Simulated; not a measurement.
# Gd4In2Ge4, PBE: a self-consistent calculation at fixed positions

Program: an electronic-structure code (development build), plane waves with its own PAW datasets. The cell is strained, with displaced atoms. It was generated, and needn't be a real material.

## Input

Lengths are in Å, energies in eV and positions fractional. Keys for the starting density, mixing and convergence are left out.

```yaml
crystal:
  lattice:
    - [7.479062, 0.035027, 0.05011]
    - [0.035027, 7.616472, -0.001756]
    - [0.028878, -0.001012, 4.33976]
  atoms:
    - { symbol: Gd, position: [0.1478, 0.691321, 0.479856] }
    - { symbol: Gd, position: [0.341062, 0.180733, 0.555185] }
    - { symbol: Gd, position: [0.801202, 0.350569, 0.434602] }
    - { symbol: Gd, position: [0.68314, 0.832237, 0.437824] }
    - { symbol: In, position: [0.014401, 0.000936, 0.939391] }
    - { symbol: In, position: [0.494269, 0.509808, 0.943965] }
    - { symbol: Ge, position: [0.424168, 0.871013, 0.98635] }
    - { symbol: Ge, position: [0.113526, 0.368555, 0.00138] }
    - { symbol: Ge, position: [0.64779, 0.115422, 0.988017] }
    - { symbol: Ge, position: [0.896671, 0.628925, 0.98989] }
kpoints:
  mp_grid: { grid: [3, 3, 4], shift: [0.0, 0.0, 0.5] }
magnetization:
  spin_polarized: false
scf:
  occupations: { method: fermi_dirac }
  lower_state_search: "off"
hamiltonian:
  pseudopotentials: { kind: paw }
  xc: pbe
basis:
  ecutwfc: 420
```

## Result

- Free energy: -65682.7595 eV per cell, -6568.2759 eV per atom (its zero depends on the PAW datasets)
- Energy extrapolated to zero smearing: -65681.0632 eV per cell
- Valence electrons: 154
- k-points at the start of the run: 18
- Spin: not polarised

Electrons near each atom are the smooth valence density's integral over a sphere (radii in Å: Gd 1.40, In 1.40, Ge 1.40). The spheres may overlap, only waves up to 11 Å⁻¹ are summed, and the values aren't ionic charges.

| Atom | Electrons |
|---|---|
| Gd 1 | 15.84 |
| Gd 2 | 15.83 |
| Gd 3 | 15.84 |
| Gd 4 | 15.90 |
| In 5 | 11.44 |
| In 6 | 11.44 |
| Ge 7 | 13.03 |
| Ge 8 | 12.96 |
| Ge 9 | 13.03 |
| Ge 10 | 13.07 |

Long-wave Fourier components of the smooth valence density, as its integral over the cell times exp(-iG·r), in electrons:

| h k l | d, Å | Re | Im |
|---|---|---|---|
| 0 1 0 | 7.616 | 0.37 | 2.77 |
| 1 0 0 | 7.478 | 0.26 | 5.92 |
| 1 1 0 | 5.361 | -18.3 | 3.64 |
| 1 -1 0 | 5.311 | -15.7 | -2.35 |
| 0 0 1 | 4.340 | 13.2 | 1.83 |
| 0 2 0 | 3.808 | -10.1 | 3.56 |
| 1 0 1 | 3.775 | 11.8 | -2.98 |
| 0 1 -1 | 3.771 | -3.37 | -4.77 |
| 0 1 1 | 3.769 | 5.80 | 3.34 |
| 2 0 0 | 3.739 | -1.25 | -5.27 |
| 1 0 -1 | 3.732 | -10.4 | 3.98 |
| 1 2 0 | 3.406 | -8.25 | 1.77 |
| 1 1 1 | 3.388 | -0.12 | -1.39 |
| 1 -2 0 | 3.381 | 5.99 | 7.86 |

This state isn't known to be the ground state.
